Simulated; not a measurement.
# Sr2MgI6B2, a composed functional: a self-consistent calculation at fixed positions

Program: an electronic-structure code (development build), plane waves with its own PAW datasets. The cell is a known structure type with other elements put in, then strained and with its atoms displaced. It was generated, and needn't be a real material.

## Input

Lengths are in Å, energies in eV and positions fractional. Keys for the starting density, mixing and convergence are left out.

```yaml
crystal:
  lattice:
    - [0.00018, 6.975314, 0.000392]
    - [6.116963, -3.487499, 0.001884]
    - [3.960111, -0.000305, -7.237951]
  atoms:
    - { symbol: Sr, position: [0.29321, 0.577005, 0.18399] }
    - { symbol: Sr, position: [0.710498, 0.420595, 0.822275] }
    - { symbol: Mg, position: [0.516503, 0.011951, 0.490257] }
    - { symbol: I, position: [0.735647, 0.959667, 0.762271] }
    - { symbol: I, position: [0.783131, 0.03465, 0.234809] }
    - { symbol: I, position: [0.252516, 0.037616, 0.234059] }
    - { symbol: I, position: [0.210463, 0.956407, 0.765844] }
    - { symbol: I, position: [0.228355, 0.458965, 0.679154] }
    - { symbol: I, position: [0.770734, 0.544563, 0.335105] }
    - { symbol: B, position: [0.063509, 0.129084, 0.745175] }
    - { symbol: B, position: [0.935402, 0.87427, 0.25808] }
kpoints:
  mp_grid: { grid: [3, 4, 3], shift: [0.0, 0.5, 0.0] }
magnetization:
  spin_polarized: false
scf:
  occupations: { method: gaussian, width: 0.0122 }
  lower_state_search: "off"
hamiltonian:
  pseudopotentials: { kind: paw }
  xc: { exchange: r2scan, correlation: pbesol }
basis:
  ecutwfc: 500
```

## Result

- Free energy: -54585.2439 eV per cell, -4962.2949 eV per atom (its zero depends on the PAW datasets)
- Energy extrapolated to zero smearing: -54585.2435 eV per cell
- Valence electrons: 138
- k-points at the start of the run: 18
- Spin: not polarised

Electrons near each atom are the smooth valence density's integral over a sphere (radii in Å: Sr 1.40, Mg 1.40, I 1.40, B 1.15). The spheres may overlap, only waves up to 11 Å⁻¹ are summed, and the values aren't ionic charges.

| Atom | Electrons |
|---|---|
| Sr 1 | 7.96 |
| Sr 2 | 7.96 |
| Mg 3 | 9.08 |
| I 4 | 15.40 |
| I 5 | 15.50 |
| I 6 | 15.46 |
| I 7 | 15.43 |
| I 8 | 15.51 |
| I 9 | 15.55 |
| B 10 | 4.00 |
| B 11 | 4.25 |

Long-wave Fourier components of the smooth valence density, as its integral over the cell times exp(-iG·r), in electrons:

| h k l | d, Å | Re | Im |
|---|---|---|---|
| 0 0 1 | 7.239 | -11.0 | -0.03 |
| 0 1 1 | 5.862 | 6.68 | -1.28 |
| 1 0 0 | 5.849 | 0.82 | 1.05 |
| 1 -1 0 | 5.849 | 1.26 | 0.58 |
| 0 1 0 | 5.367 | 26.7 | 0.52 |
| 1 -1 -1 | 5.273 | 18.8 | 1.26 |
| 1 0 1 | 5.273 | 18.7 | -1.75 |
| 1 0 -1 | 4.061 | -6.87 | -2.27 |
| 1 -1 1 | 4.060 | -6.81 | -0.61 |
| 0 1 2 | 4.027 | -25.5 | -2.06 |
| 0 0 2 | 3.620 | -61.8 | 2.01 |
| 0 1 -1 | 3.570 | 1.51 | 1.20 |
| 1 1 1 | 3.520 | 5.61 | -0.71 |
| 1 -2 -1 | 3.520 | 5.85 | -0.12 |

This state isn't known to be the ground state.
